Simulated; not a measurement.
# O7Mg2P2, PBE: a self-consistent calculation at fixed positions

Program: an electronic-structure code (development build), plane waves with its own PAW datasets. The cell is strained, with displaced atoms. It was generated, and needn't be a real material.

## Input

Lengths are in Å, energies in eV and positions fractional. Keys for the starting density, mixing and convergence are left out.

```yaml
crystal:
  lattice:
    - [3.247091, 4.120381, -0.019936]
    - [3.227119, -4.104726, 0.182736]
    - [0.984777, 0.109722, -4.164971]
  atoms:
    - { symbol: O, position: [0.996868, 0.995963, 0.9985] }
    - { symbol: O, position: [0.390644, 0.068743, 0.289585] }
    - { symbol: O, position: [0.921612, 0.611774, 0.70488] }
    - { symbol: O, position: [0.612218, 0.918762, 0.709771] }
    - { symbol: O, position: [0.072573, 0.386515, 0.288609] }
    - { symbol: Mg, position: [0.305262, 0.690167, 0.49665] }
    - { symbol: Mg, position: [0.698123, 0.307676, 0.503278] }
    - { symbol: P, position: [0.218825, 0.213737, 0.101059] }
    - { symbol: P, position: [0.786037, 0.782369, 0.899404] }
    - { symbol: O, position: [0.3993, 0.402275, 0.779347] }
    - { symbol: O, position: [0.592089, 0.593673, 0.223672] }
kpoints:
  mp_grid: { grid: [4, 4, 4], shift: [0.5, 0.0, 0.5] }
magnetization:
  spin_polarized: false
scf:
  occupations: { method: fermi_dirac }
  lower_state_search: "off"
hamiltonian:
  pseudopotentials: { kind: paw }
  xc: pbe
basis:
  ecutwfc: 420
```

## Result

- Free energy: -9339.7575 eV per cell, -849.0689 eV per atom (its zero depends on the PAW datasets)
- Energy extrapolated to zero smearing: -9339.7575 eV per cell
- Valence electrons: 72
- k-points at the start of the run: 32
- Spin: not polarised

Electrons near each atom are the smooth valence density's integral over a sphere (radii in Å: O 0.95, Mg 1.40, P 1.39). The spheres may overlap, only waves up to 11 Å⁻¹ are summed, and the values aren't ionic charges.

| Atom | Electrons |
|---|---|
| O 1 | 6.13 |
| O 2 | 5.89 |
| O 3 | 6.01 |
| O 4 | 5.91 |
| O 5 | 5.99 |
| Mg 6 | 9.87 |
| Mg 7 | 9.80 |
| P 8 | 9.05 |
| P 9 | 9.43 |
| O 10 | 5.89 |
| O 11 | 5.87 |

Long-wave Fourier components of the smooth valence density, as its integral over the cell times exp(-iG·r), in electrons:

| h k l | d, Å | Re | Im |
|---|---|---|---|
| 0 1 0 | 5.034 | -7.09 | 0.35 |
| 1 0 0 | 5.003 | -6.67 | 0.17 |
| 0 0 1 | 4.184 | -10.2 | -0.03 |
| 1 -1 0 | 4.109 | 0.54 | 0.36 |
| 1 0 1 | 3.566 | 1.08 | -0.03 |
| 0 1 1 | 3.450 | 2.30 | -0.15 |
| 1 1 0 | 3.169 | 0.99 | -0.20 |
| 0 1 -1 | 3.027 | 14.7 | -0.06 |
| 1 -1 1 | 3.008 | 21.2 | 0.40 |
| 1 0 -1 | 2.943 | 14.3 | -0.36 |
| 1 -1 -1 | 2.861 | 20.0 | -0.65 |
| 1 1 1 | 2.821 | -19.2 | 0.07 |
| 1 -2 0 | 2.520 | 7.36 | -0.49 |
| 0 2 0 | 2.517 | 1.22 | 0.50 |

This state isn't known to be the ground state.
